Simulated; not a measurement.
# Zr4Si2, r2SCAN: a self-consistent calculation at fixed positions

Program: an electronic-structure code (development build), plane waves with its own PAW datasets. The cell is strained, with displaced atoms. It was generated, and needn't be a real material.

## Input

Lengths are in Å, energies in eV and positions fractional. Keys for the starting density, mixing and convergence are left out.

```yaml
crystal:
  lattice:
    - [0.012082, 0.01778, 5.341315]
    - [3.329451, -3.333287, 2.667099]
    - [3.321983, 3.337901, -2.65201]
  atoms:
    - { symbol: Zr, position: [0.628843, 0.529915, 0.794422] }
    - { symbol: Zr, position: [0.202293, 0.199802, 0.50267] }
    - { symbol: Zr, position: [0.342126, 0.490722, 0.232169] }
    - { symbol: Zr, position: [0.854741, 0.844408, 0.497109] }
    - { symbol: Si, position: [0.173497, 0.001787, 0.994327] }
    - { symbol: Si, position: [0.68982, 0.068873, 0.022734] }
kpoints:
  mp_grid: { grid: [4, 4, 4], shift: [0.5, 0.5, 0.5] }
magnetization:
  spin_polarized: false
scf:
  occupations: { method: fermi_dirac }
  lower_state_search: "off"
hamiltonian:
  pseudopotentials: { kind: paw }
  xc: r2scan
basis:
  ecutwfc: 500
```

## Result

- Free energy: -18061.3040 eV per cell, -3010.2173 eV per atom (its zero depends on the PAW datasets)
- Energy extrapolated to zero smearing: -18061.2545 eV per cell
- Valence electrons: 56
- k-points at the start of the run: 32
- Spin: not polarised

Electrons near each atom are the smooth valence density's integral over a sphere (radii in Å: Zr 1.40, Si 1.40). The spheres may overlap, only waves up to 11 Å⁻¹ are summed, and the values aren't ionic charges.

| Atom | Electrons |
|---|---|
| Zr 1 | 10.05 |
| Zr 2 | 10.10 |
| Zr 3 | 10.16 |
| Zr 4 | 10.08 |
| Si 5 | 3.57 |
| Si 6 | 3.63 |

Long-wave Fourier components of the smooth valence density, as its integral over the cell times exp(-iG·r), in electrons:

| h k l | d, Å | Re | Im |
|---|---|---|---|
| 0 0 1 | 4.720 | -9.33 | -0.58 |
| 0 1 0 | 4.713 | -5.13 | -1.02 |
| 1 0 0 | 4.187 | -2.50 | -2.19 |
| 1 1 0 | 4.174 | 0.37 | 3.52 |
| 1 1 -1 | 4.160 | -2.22 | -4.10 |
| 1 0 -1 | 4.155 | 2.61 | 3.14 |
| 0 1 -1 | 3.344 | -4.10 | 0.31 |
| 0 1 1 | 3.326 | -7.04 | 0.65 |
| 2 1 -1 | 2.671 | 17.4 | -3.87 |
| 1 0 1 | 2.618 | -12.8 | 0.81 |
| 1 -1 0 | 2.611 | 16.5 | 0.56 |
| 1 1 1 | 2.610 | 15.2 | -2.28 |
| 1 2 -1 | 2.602 | 17.0 | -3.87 |
| 1 2 0 | 2.601 | -11.9 | 4.36 |

This state isn't known to be the ground state.
